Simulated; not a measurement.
# BaTiO3, PBE0: a self-consistent calculation at fixed positions

Program: an electronic-structure code (development build), plane waves with its own PAW datasets. The cell is strained, with displaced atoms. It was generated, and needn't be a real material.

## Input

Lengths are in Å, energies in eV and positions fractional. Keys for the starting density, mixing and convergence are left out.

```yaml
crystal:
  lattice:
    - [4.079017, -0.023957, 0.009936]
    - [-0.013638, 4.063245, 0.017057]
    - [0.020194, 0.02723, 4.018558]
  atoms:
    - { symbol: Ba, position: [0.010357, 0.024878, 0.00764] }
    - { symbol: Ti, position: [0.488249, 0.454874, 0.486274], spin: 1.0 }
    - { symbol: O, position: [0.510727, 0.479123, 0.990001] }
    - { symbol: O, position: [0.030923, 0.513857, 0.529806] }
    - { symbol: O, position: [0.528984, 0.01006, 0.553165] }
kpoints:
  mp_grid: { grid: [3, 3, 3], shift: [0, 0, 0] }
magnetization:
  spin_polarized: true
scf:
  occupations: { method: fermi_dirac }
hamiltonian:
  pseudopotentials: { kind: paw }
  xc: pbe0
basis:
  ecutwfc: 420
```

## Result

The hybrid ran on the mesh above. Its free energy and density were then corrected to a 5×5×5 mesh, by adding the change that a PBE run showed between the two meshes.

- Free energy: -10162.5016 eV per cell, -2032.5003 eV per atom (its zero depends on the PAW datasets)
- Valence electrons: 40
- k-points at the start of the run: 14
- Spin: collinear, with every site's spin moment under 0.01 μB

Electrons near each atom are the smooth valence density's integral over a sphere (radii in Å: Ba 1.40, Ti 1.40, O 0.95). The spheres may overlap, only waves up to 11 Å⁻¹ are summed, and the values aren't ionic charges.

| Atom | Electrons |
|---|---|
| Ba 1 | 7.41 |
| Ti 2 | 11.68 |
| O 3 | 5.73 |
| O 4 | 5.73 |
| O 5 | 5.74 |

Long-wave Fourier components of the smooth valence density, as its integral over the cell times exp(-iG·r), in electrons:

| h k l | d, Å | Re | Im |
|---|---|---|---|
| 1 0 0 | 4.079 | -8.50 | -0.73 |
| 0 1 0 | 4.063 | -8.19 | -3.84 |
| 0 0 1 | 4.018 | -8.08 | 2.03 |
| 1 -1 0 | 2.892 | 5.43 | -1.02 |
| 1 0 1 | 2.873 | 5.20 | 0.26 |
| 0 1 1 | 2.873 | 5.30 | 1.54 |
| 1 1 0 | 2.865 | 5.36 | 4.36 |
| 1 0 -1 | 2.852 | 5.47 | 1.16 |
| 0 1 -1 | 2.841 | 5.46 | 0.00 |
| 1 -1 -1 | 2.350 | 7.35 | 2.06 |
| 1 1 1 | 2.347 | 6.76 | -6.26 |
| 1 -1 1 | 2.345 | 6.80 | -2.42 |
| 1 1 -1 | 2.319 | 7.30 | -1.88 |
| 2 0 0 | 2.039 | 14.7 | -2.17 |

This state isn't known to be the ground state. A hybrid can settle in a wrong state on a partly filled d or f shell, so these values are doubtful.
